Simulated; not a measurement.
# Al7As8, r2SCAN: a self-consistent calculation at fixed positions

Program: an electronic-structure code (development build), plane waves with its own PAW datasets. The cell is a crystal's, with a point defect. It was generated, and needn't be a real material.

## Input

Lengths are in Å, energies in eV and positions fractional. Keys for the starting density, mixing and convergence are left out.

```yaml
crystal:
  lattice:
    - [0.0, 5.60410062, 5.60410062]
    - [5.60410062, 0.0, 5.60410062]
    - [5.60410062, 5.60410062, 0.0]
  atoms:
    - { symbol: Al, position: [0.0, 0.0, 0.5] }
    - { symbol: Al, position: [0.0, 0.5, 0.0] }
    - { symbol: Al, position: [0.0, 0.5, 0.5] }
    - { symbol: Al, position: [0.5, 0.0, 0.0] }
    - { symbol: Al, position: [0.5, 0.0, 0.5] }
    - { symbol: Al, position: [0.5, 0.5, 0.0] }
    - { symbol: Al, position: [0.5, 0.5, 0.5] }
    - { symbol: As, position: [0.128561362, 0.128561362, 0.128561362], spin: 0.75 }
    - { symbol: As, position: [0.128561362, 0.128561362, 0.614315915], spin: 0.75 }
    - { symbol: As, position: [0.128561362, 0.614315915, 0.128561362], spin: 0.75 }
    - { symbol: As, position: [0.125, 0.625, 0.625] }
    - { symbol: As, position: [0.614315915, 0.128561362, 0.128561362], spin: 0.75 }
    - { symbol: As, position: [0.625, 0.125, 0.625] }
    - { symbol: As, position: [0.625, 0.625, 0.125] }
    - { symbol: As, position: [0.625, 0.625, 0.625] }
kpoints:
  mp_grid: { grid: [3, 3, 3], shift: [0.0, 0.0, 0.0] }
magnetization:
  spin_polarized: true
scf:
  occupations: { method: fermi_dirac }
hamiltonian:
  pseudopotentials: { kind: paw }
  xc: r2scan
basis:
  ecutwfc: 500
```

## Result

- Free energy: -42705.2227 eV per cell, -2847.0148 eV per atom (its zero depends on the PAW datasets)
- Energy extrapolated to zero smearing: -42705.1603 eV per cell
- Valence electrons: 141
- k-points at the start of the run: 4
- Spin: collinear, with every site's spin moment under 0.01 μB

Electrons near each atom are the smooth valence density's integral over a sphere (radii in Å: Al 1.40, As 1.40). The spheres may overlap, only waves up to 11 Å⁻¹ are summed, and the values aren't ionic charges.

| Atom | Electrons |
|---|---|
| Al 1 | 2.28 |
| Al 2 | 2.28 |
| Al 3 | 2.28 |
| Al 4 | 2.28 |
| Al 5 | 2.28 |
| Al 6 | 2.28 |
| Al 7 | 2.25 |
| As 8 | 14.17 |
| As 9 | 14.17 |
| As 10 | 14.17 |
| As 11 | 14.40 |
| As 12 | 14.17 |
| As 13 | 14.40 |
| As 14 | 14.40 |
| As 15 | 14.40 |

Long-wave Fourier components of the smooth valence density, as its integral over the cell times exp(-iG·r), in electrons:

| h k l | d, Å | Re | Im |
|---|---|---|---|
| 0 0 1 | 6.471 | -3.32 | -1.30 |
| 0 1 0 | 6.471 | -3.32 | -1.30 |
| 1 0 0 | 6.471 | -3.32 | -1.30 |
| 1 1 1 | 6.471 | -3.32 | 1.30 |
| 0 1 1 | 5.604 | -4.16 | 0.00 |
| 1 0 1 | 5.604 | -4.16 | 0.00 |
| 1 1 0 | 5.604 | -4.16 | 0.00 |
| 1 2 1 | 3.963 | -0.94 | 0.00 |
| 2 1 1 | 3.963 | -0.94 | 0.00 |
| 0 1 -1 | 3.963 | -0.94 | 0.00 |
| 1 0 -1 | 3.963 | -0.94 | 0.00 |
| 1 1 2 | 3.963 | -0.94 | 0.00 |
| 1 -1 0 | 3.963 | -0.94 | 0.00 |
| 1 1 -1 | 3.379 | -0.90 | -0.55 |

This state isn't known to be the ground state.
